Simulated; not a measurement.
# Si2LuBr2Cl, a composed functional: a self-consistent calculation at fixed positions

Program: an electronic-structure code (development build), plane waves with its own PAW datasets. The cell is a crystal's, with a point defect. It was generated, and needn't be a real material.

## Input

Lengths are in Å, energies in eV and positions fractional. Keys for the starting density, mixing and convergence are left out.

```yaml
crystal:
  lattice:
    - [0.148763, 4.881638, -0.003302]
    - [4.7918, 0.148763, 0.057246]
    - [2.400816, 2.519208, -5.856099]
  atoms:
    - { symbol: Si, position: [0.338349, 0.365393, 0.25889] }
    - { symbol: Si, position: [0.624179, 0.639164, 0.724946] }
    - { symbol: Lu, position: [0.010543, 0.012359, 0.007163] }
    - { symbol: Br, position: [0.75988, 0.230421, 0.505054] }
    - { symbol: Br, position: [0.237786, 0.741797, 0.490661] }
    - { symbol: Cl, position: [0.815226, 0.717199, 0.443526] }
kpoints:
  mp_grid: { grid: [4, 4, 3], shift: [0.0, 0.5, 0.0] }
magnetization:
  spin_polarized: false
scf:
  occupations: { method: fermi_dirac }
  lower_state_search: "off"
hamiltonian:
  pseudopotentials: { kind: paw }
  xc: { exchange: { rpbe: 0.58, slater: 0.42 }, correlation: pbe }
basis:
  ecutwfc: 420
```

## Result

- Free energy: -22359.0903 eV per cell, -3726.5151 eV per atom (its zero depends on the PAW datasets)
- Energy extrapolated to zero smearing: -22359.0240 eV per cell
- Valence electrons: 54
- k-points at the start of the run: 24
- Spin: not polarised

Electrons near each atom are the smooth valence density's integral over a sphere (radii in Å: Si 1.40, Lu 1.40, Br 1.40, Cl 1.28). The spheres may overlap, only waves up to 11 Å⁻¹ are summed, and the values aren't ionic charges.

| Atom | Electrons |
|---|---|
| Si 1 | 2.86 |
| Si 2 | 4.28 |
| Lu 3 | 22.59 |
| Br 4 | 6.31 |
| Br 5 | 6.31 |
| Cl 6 | 7.14 |

Long-wave Fourier components of the smooth valence density, as its integral over the cell times exp(-iG·r), in electrons:

| h k l | d, Å | Re | Im |
|---|---|---|---|
| 0 0 1 | 5.882 | 5.12 | -3.16 |
| 1 0 1 | 4.507 | 15.8 | -7.94 |
| 1 0 0 | 4.499 | 20.2 | 2.97 |
| 0 1 0 | 4.469 | 16.7 | 3.46 |
| 0 1 1 | 4.395 | 19.8 | -6.87 |
| 1 1 1 | 3.525 | 18.1 | -3.17 |
| 1 -1 0 | 3.314 | 17.1 | -1.17 |
| 0 1 -1 | 3.069 | 18.0 | -4.16 |
| 1 0 2 | 3.059 | 18.4 | 0.92 |
| 1 0 -1 | 3.052 | 16.5 | -2.77 |
| 1 1 0 | 3.045 | 18.9 | -1.23 |
| 1 1 2 | 3.002 | 19.0 | -4.97 |
| 0 1 2 | 2.998 | 15.4 | -0.67 |
| 0 0 2 | 2.941 | 23.0 | 0.46 |

This state isn't known to be the ground state.
